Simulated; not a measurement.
# SrCrO3, r2SCAN: a self-consistent calculation at fixed positions

Program: an electronic-structure code (development build), plane waves with its own PAW datasets. The cell is a known structure type with other elements put in, at an estimated volume. It was generated, and needn't be a real material.

## Input

Lengths are in Å, energies in eV and positions fractional. Keys for the starting density, mixing and convergence are left out.

```yaml
crystal:
  lattice:
    - [3.86303572, 0.0, 0.0]
    - [0.0, 3.86303572, 0.0]
    - [0.0, 0.0, 3.88061303]
  atoms:
    - { symbol: Sr, position: [0.0, 0.0, 0.0] }
    - { symbol: Cr, position: [0.5, 0.5, 0.482] }
    - { symbol: O, position: [0.5, 0.5, 0.016] }
    - { symbol: O, position: [0.5, 0.0, 0.515] }
    - { symbol: O, position: [0.0, 0.5, 0.515] }
kpoints:
  mp_grid: { grid: [5, 5, 5], shift: [0.5, 0.5, 0.0] }
magnetization:
  spin_polarized: false
scf:
  occupations: { method: fermi_dirac }
  lower_state_search: "off"
hamiltonian:
  pseudopotentials: { kind: paw }
  xc: r2scan
basis:
  ecutwfc: 500
```

## Result

- Free energy: -8648.2968 eV per cell, -1729.6594 eV per atom (its zero depends on the PAW datasets)
- Energy extrapolated to zero smearing: -8648.2296 eV per cell
- Valence electrons: 42
- k-points at the start of the run: 18
- Spin: not polarised

Electrons near each atom are the smooth valence density's integral over a sphere (radii in Å: Sr 1.40, Cr 1.40, O 0.95). The spheres may overlap, only waves up to 11 Å⁻¹ are summed, and the values aren't ionic charges.

| Atom | Electrons |
|---|---|
| Sr 1 | 8.04 |
| Cr 2 | 14.53 |
| O 3 | 5.74 |
| O 4 | 5.72 |
| O 5 | 5.72 |

Long-wave Fourier components of the smooth valence density, as the integral over the cell of the density times exp(-iG·r), in electrons:

| h k l | d, Å | Re | Im |
|---|---|---|---|
| 0 0 1 | 3.881 | -9.62 | -0.76 |
| 0 1 0 | 3.863 | -9.67 | 0.00 |
| 1 0 0 | 3.863 | -9.67 | 0.00 |
| 0 1 1 | 2.738 | 8.48 | 1.43 |
| 0 1 -1 | 2.738 | 8.48 | -1.43 |
| 1 0 1 | 2.738 | 8.48 | 1.43 |
| 1 0 -1 | 2.738 | 8.48 | -1.43 |
| 1 1 0 | 2.732 | 8.49 | 0.00 |
| 1 -1 0 | 2.732 | 8.49 | 0.00 |
| 1 1 1 | 2.234 | 6.12 | -1.86 |
| 1 1 -1 | 2.234 | 6.12 | 1.86 |
| 1 -1 1 | 2.234 | 6.12 | -1.86 |
| 1 -1 -1 | 2.234 | 6.12 | 1.86 |
| 0 0 2 | 1.940 | 16.8 | -0.25 |

This state isn't known to be the ground state. Spin polarisation was switched off, and a magnetic state may lie much lower.
